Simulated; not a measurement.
# Ca4Cu2O6, PBE: a self-consistent calculation at fixed positions

Program: an electronic-structure code (development build), plane waves with its own PAW datasets. The cell is strained, with displaced atoms. It was generated, and needn't be a real material.

## Input

Lengths are in Å, energies in eV and positions fractional. Keys for the starting density, mixing and convergence are left out.

```yaml
crystal:
  lattice:
    - [0.011586, -0.00873, 6.430126]
    - [-0.010752, -3.73862, 0.005062]
    - [6.060717, 1.888904, -1.599185]
  atoms:
    - { symbol: Ca, position: [0.304648, 0.112527, 0.311463], spin: 0.0 }
    - { symbol: Ca, position: [0.813041, 0.155625, 0.299909], spin: 0.0 }
    - { symbol: Ca, position: [0.179634, 0.833415, 0.703659], spin: 0.0 }
    - { symbol: Ca, position: [0.684491, 0.864747, 0.693954], spin: 0.0 }
    - { symbol: Cu, position: [0.001446, 0.498951, 0.991058], spin: 1.0 }
    - { symbol: Cu, position: [0.478199, 0.50996, 0.990694], spin: 1.0 }
    - { symbol: O, position: [0.431098, 0.333074, 0.683988], spin: 0.0 }
    - { symbol: O, position: [0.905046, 0.35089, 0.683593], spin: 0.0 }
    - { symbol: O, position: [0.087154, 0.629099, 0.303677], spin: 0.0 }
    - { symbol: O, position: [0.562863, 0.659632, 0.324486], spin: 0.0 }
    - { symbol: O, position: [0.005045, 0.994664, 0.998406], spin: 0.0 }
    - { symbol: O, position: [0.503061, 0.034966, 0.9806], spin: 0.0 }
kpoints:
  mp_grid: { grid: [3, 5, 3], shift: [0.5, 0.0, 0.5] }
magnetization:
  spin_polarized: true
scf:
  occupations: { method: fermi_dirac }
hamiltonian:
  pseudopotentials: { kind: paw }
  xc: pbe
basis:
  ecutwfc: 420
```

## Result

- Free energy: -23932.5201 eV per cell, -1994.3767 eV per atom (its zero depends on the PAW datasets)
- Energy extrapolated to zero smearing: -23932.4776 eV per cell
- Valence electrons: 114
- k-points at the start of the run: 23
- Spin: collinear, with every site's spin moment under 0.01 μB

Electrons near each atom are the smooth valence density's integral over a sphere (radii in Å: Ca 1.40, Cu 1.40, O 0.95). The spheres may overlap, only waves up to 11 Å⁻¹ are summed, and the values aren't ionic charges.

| Atom | Electrons |
|---|---|
| Ca 1 | 8.73 |
| Ca 2 | 8.61 |
| Ca 3 | 8.65 |
| Ca 4 | 8.76 |
| Cu 5 | 19.69 |
| Cu 6 | 19.56 |
| O 7 | 5.69 |
| O 8 | 5.71 |
| O 9 | 5.69 |
| O 10 | 5.66 |
| O 11 | 5.75 |
| O 12 | 5.75 |

Long-wave Fourier components of the smooth valence density, as its integral over the cell times exp(-iG·r), in electrons:

| h k l | d, Å | Re | Im |
|---|---|---|---|
| 1 0 0 | 6.221 | -0.10 | -2.66 |
| 0 0 1 | 6.058 | 26.3 | 2.88 |
| 1 0 -1 | 5.022 | 2.70 | -1.67 |
| 1 0 1 | 3.877 | -0.06 | -3.65 |
| 0 1 -1 | 3.578 | -17.9 | 1.53 |
| 0 1 0 | 3.567 | -16.6 | 0.36 |
| 1 1 -1 | 3.209 | 3.29 | 3.59 |
| 1 -1 0 | 3.197 | -3.50 | 2.20 |
| 2 0 0 | 3.110 | 31.8 | 2.71 |
| 2 0 -1 | 3.105 | 37.7 | 0.55 |
| 1 0 -2 | 3.043 | -2.77 | -0.21 |
| 0 0 2 | 3.029 | 7.44 | 4.80 |
| 1 -1 1 | 3.005 | 1.50 | 1.76 |
| 1 1 0 | 3.001 | 1.01 | 1.70 |

This state isn't known to be the ground state.
